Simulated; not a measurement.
# Cl2N2Zr2, a composed functional: a self-consistent calculation at fixed positions

Program: an electronic-structure code (development build), plane waves with its own PAW datasets. The cell is strained, with displaced atoms. It was generated, and needn't be a real material.

## Input

Lengths are in Å, energies in eV and positions fractional. Keys for the starting density, mixing and convergence are left out.

```yaml
crystal:
  lattice:
    - [1.79967, 3.041259, 0.015656]
    - [-1.887638, 3.092047, 0.077009]
    - [-0.127708, -1.907505, 8.780949]
  atoms:
    - { symbol: Cl, position: [0.395286, 0.379691, 0.154179] }
    - { symbol: Cl, position: [0.638041, 0.594017, 0.834689] }
    - { symbol: "N", position: [0.205398, 0.180033, 0.616934] }
    - { symbol: "N", position: [0.778159, 0.810131, 0.392303] }
    - { symbol: Zr, position: [0.144656, 0.119545, 0.355473] }
    - { symbol: Zr, position: [0.890868, 0.880866, 0.637413] }
kpoints:
  mp_grid: { grid: [4, 4, 1], shift: [0, 0, 0] }
magnetization:
  spin_polarized: false
scf:
  occupations: { method: fermi_dirac }
hamiltonian:
  pseudopotentials: { kind: paw }
  xc: { exchange: pbesol, correlation: pbesol, exx: { coeff: 0.44 } }
basis:
  ecutwfc: 420
```

## Result

The hybrid ran on the mesh above. Its free energy and density were then corrected to a 6×6×2 mesh, by adding the change that a PBEsol run showed between the two meshes.

- Free energy: -11237.2099 eV per cell, -1872.8683 eV per atom (its zero depends on the PAW datasets)
- Valence electrons: 48
- k-points at the start of the run: 10
- Spin: not polarised

Electrons near each atom are the smooth valence density's integral over a sphere (radii in Å: Cl 1.28, N 1.02, Zr 1.40). The spheres may overlap, only waves up to 11 Å⁻¹ are summed, and the values aren't ionic charges.

| Atom | Electrons |
|---|---|
| Cl 1 | 6.29 |
| Cl 2 | 6.31 |
| N 3 | 5.16 |
| N 4 | 5.17 |
| Zr 5 | 10.24 |
| Zr 6 | 10.42 |

Long-wave Fourier components of the smooth valence density, as the integral over the cell of the density times exp(-iG·r), in electrons:

| h k l | d, Å | Re | Im |
|---|---|---|---|
| 0 0 1 | 8.805 | -14.0 | 0.20 |
| 0 0 2 | 4.402 | -6.13 | -0.54 |
| 0 1 0 | 3.191 | 6.19 | -0.38 |
| 1 0 0 | 3.094 | 4.73 | -0.24 |
| 0 1 -1 | 3.076 | -5.04 | -0.38 |
| 1 0 -1 | 3.046 | -3.16 | -0.89 |
| 1 1 -1 | 3.034 | 5.01 | -0.71 |
| 1 1 0 | 3.005 | -4.59 | -0.57 |
| 0 0 3 | 2.935 | 6.91 | -0.29 |
| 0 1 1 | 2.929 | -15.7 | -0.98 |
| 1 0 1 | 2.807 | -13.8 | 1.45 |
| 1 1 -2 | 2.749 | -13.0 | 2.55 |
| 1 0 -2 | 2.703 | 3.54 | 1.11 |
| 1 1 1 | 2.686 | 3.92 | 1.19 |

This state isn't known to be the ground state.
